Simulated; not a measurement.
# Li4Ge2Te2O12, PBE: a self-consistent calculation at fixed positions

Program: an electronic-structure code (development build), plane waves with its own PAW datasets. The cell is a slab in vacuum. It was generated, and needn't be a real material.

## Input

Lengths are in Å, energies in eV and positions fractional. Keys for the starting density, mixing and convergence are left out.

```yaml
crystal:
  lattice:
    - [4.849613, 0.0, 0.0]
    - [-2.318087, -4.920357, 0.0]
    - [0.0, 0.0, 25.48862769]
  atoms:
    - { symbol: Li, position: [0.42853, 0.811029, 0.3969023] }
    - { symbol: Li, position: [0.813112, 0.54367, 0.55409276] }
    - { symbol: Li, position: [0.060103, 0.077765, 0.35507006] }
    - { symbol: Li, position: [0.430257, 0.803556, 0.51271777] }
    - { symbol: Ge, position: [0.711133, 0.370637, 0.42780736] }
    - { symbol: Ge, position: [0.08872, 0.111678, 0.58685845] }
    - { symbol: Te, position: [0.156639, 0.249811, 0.47963408] }
    - { symbol: Te, position: [0.516216, 0.981961, 0.63928085] }
    - { symbol: O, position: [0.127161, 0.542339, 0.44512407] }
    - { symbol: O, position: [0.491353, 0.281831, 0.60522412] }
    - { symbol: O, position: [0.581405, 0.484378, 0.48680758] }
    - { symbol: O, position: [0.952649, 0.210621, 0.64492994] }
    - { symbol: O, position: [0.715906, 0.653482, 0.38563259] }
    - { symbol: O, position: [0.09197, 0.383747, 0.54512826] }
    - { symbol: O, position: [0.292458, 0.1419, 0.42141545] }
    - { symbol: O, position: [0.663984, 0.872291, 0.57786467] }
    - { symbol: O, position: [0.767025, 0.233409, 0.36645289] }
    - { symbol: O, position: [0.159832, 0.971416, 0.52521761] }
    - { symbol: O, position: [0.738544, 0.070384, 0.4627406] }
    - { symbol: O, position: [0.121072, 0.811607, 0.62063512] }
kpoints:
  mp_grid: { grid: [4, 4, 1], shift: [0.0, 0.5, 0.0] }
magnetization:
  spin_polarized: false
scf:
  occupations: { method: fermi_dirac }
hamiltonian:
  pseudopotentials: { kind: paw }
  xc: pbe
basis:
  ecutwfc: 420
efield:
  axis: 3
  dipole_correction: true
```

## Result

- Free energy: -30172.5744 eV per cell, -1508.6287 eV per atom (its zero depends on the PAW datasets)
- Energy extrapolated to zero smearing: -30172.4390 eV per cell
- Valence electrons: 144
- k-points at the start of the run: 8
- Spin: not polarised

Electrons near each atom are the smooth valence density's integral over a sphere (radii in Å: Li 1.40, Ge 1.40, Te 1.40, O 0.95). The spheres may overlap, only waves up to 11 Å⁻¹ are summed, and the values aren't ionic charges.

| Atom | Electrons |
|---|---|
| Li 1 | 3.10 |
| Li 2 | 3.33 |
| Li 3 | 2.89 |
| Li 4 | 3.48 |
| Ge 5 | 14.99 |
| Ge 6 | 15.19 |
| Te 7 | 15.87 |
| Te 8 | 15.11 |
| O 9 | 5.85 |
| O 10 | 5.81 |
| O 11 | 5.84 |
| O 12 | 5.76 |
| O 13 | 5.52 |
| O 14 | 5.87 |
| O 15 | 5.90 |
| O 16 | 5.79 |
| O 17 | 5.58 |
| O 18 | 5.84 |
| O 19 | 5.81 |
| O 20 | 5.84 |

Long-wave Fourier components of the smooth valence density, as its integral over the cell times exp(-iG·r), in electrons:

| h k l | d, Å | Re | Im |
|---|---|---|---|
| 0 0 1 | 25.489 | -121 | 11.2 |
| 0 0 2 | 12.744 | 65.3 | -12.5 |
| 0 0 3 | 8.496 | -7.06 | 1.95 |
| 0 0 4 | 6.372 | -26.9 | 13.4 |
| 0 0 5 | 5.098 | 29.2 | -23.6 |
| 0 1 0 | 4.920 | 17.0 | -34.0 |
| 0 1 1 | 4.831 | -13.0 | 48.8 |
| 0 1 -1 | 4.831 | -7.83 | 10.6 |
| 0 1 2 | 4.590 | 0.82 | -47.4 |
| 0 1 -2 | 4.590 | -9.54 | 9.08 |
| 1 0 0 | 4.387 | 5.42 | 0.17 |
| 1 0 1 | 4.324 | 3.63 | 2.57 |
| 1 0 -1 | 4.324 | -16.1 | 2.15 |
| 1 -1 0 | 4.312 | 3.04 | 1.92 |

This state isn't known to be the ground state.
